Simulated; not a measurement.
# PbRhBr3, BLYP: a self-consistent calculation at fixed positions

Program: an electronic-structure code (development build), plane waves with its own PAW datasets. The cell is a known structure type with other elements put in, at an estimated volume. It was generated, and needn't be a real material.

## Input

Lengths are in Å, energies in eV and positions fractional. Keys for the starting density, mixing and convergence are left out.

```yaml
crystal:
  lattice:
    - [5.17730353, 0.0, 0.0]
    - [0.0, 5.17730353, 0.0]
    - [0.0, 0.0, 5.17730353]
  atoms:
    - { symbol: Pb, position: [0.5, 0.5, 0.5] }
    - { symbol: Rh, position: [0.0, 0.0, 0.0] }
    - { symbol: Br, position: [0.0, 0.5, 0.5] }
    - { symbol: Br, position: [0.5, 0.0, 0.5] }
    - { symbol: Br, position: [0.5, 0.5, 0.0] }
kpoints:
  mp_grid: { grid: [4, 4, 4], shift: [0.5, 0.5, 0.5] }
magnetization:
  spin_polarized: false
scf:
  occupations: { method: cold, width: 0.0328 }
  lower_state_search: "off"
hamiltonian:
  pseudopotentials: { kind: paw }
  xc: blyp
basis:
  ecutwfc: 420
```

## Result

- Free energy: -26731.9497 eV per cell, -5346.3899 eV per atom (its zero depends on the PAW datasets)
- Energy extrapolated to zero smearing: -26731.9490 eV per cell
- Valence electrons: 52
- k-points at the start of the run: 4
- Spin: not polarised

Electrons near each atom are the smooth valence density's integral over a sphere (radii in Å: Pb 1.40, Rh 1.40, Br 1.40). The spheres may overlap, only waves up to 11 Å⁻¹ are summed, and the values aren't ionic charges.

| Atom | Electrons |
|---|---|
| Pb 1 | 12.30 |
| Rh 2 | 15.64 |
| Br 3 | 6.22 |
| Br 4 | 6.22 |
| Br 5 | 6.22 |

Long-wave Fourier components of the smooth valence density, as its integral over the cell times exp(-iG·r), in electrons:

| h k l | d, Å | Re | Im |
|---|---|---|---|
| 0 0 1 | 5.177 | -1.72 | 0.00 |
| 0 1 0 | 5.177 | -1.72 | 0.00 |
| 1 0 0 | 5.177 | -1.72 | 0.00 |
| 0 1 1 | 3.661 | 17.3 | 0.00 |
| 0 1 -1 | 3.661 | 17.3 | 0.00 |
| 1 0 1 | 3.661 | 17.3 | 0.00 |
| 1 0 -1 | 3.661 | 17.3 | 0.00 |
| 1 1 0 | 3.661 | 17.3 | 0.00 |
| 1 -1 0 | 3.661 | 17.3 | 0.00 |
| 1 1 1 | 2.989 | 11.8 | 0.00 |
| 1 1 -1 | 2.989 | 11.8 | 0.00 |
| 1 -1 1 | 2.989 | 11.8 | 0.00 |
| 1 -1 -1 | 2.989 | 11.8 | 0.00 |
| 0 0 2 | 2.589 | 22.1 | 0.00 |

This state isn't known to be the ground state.
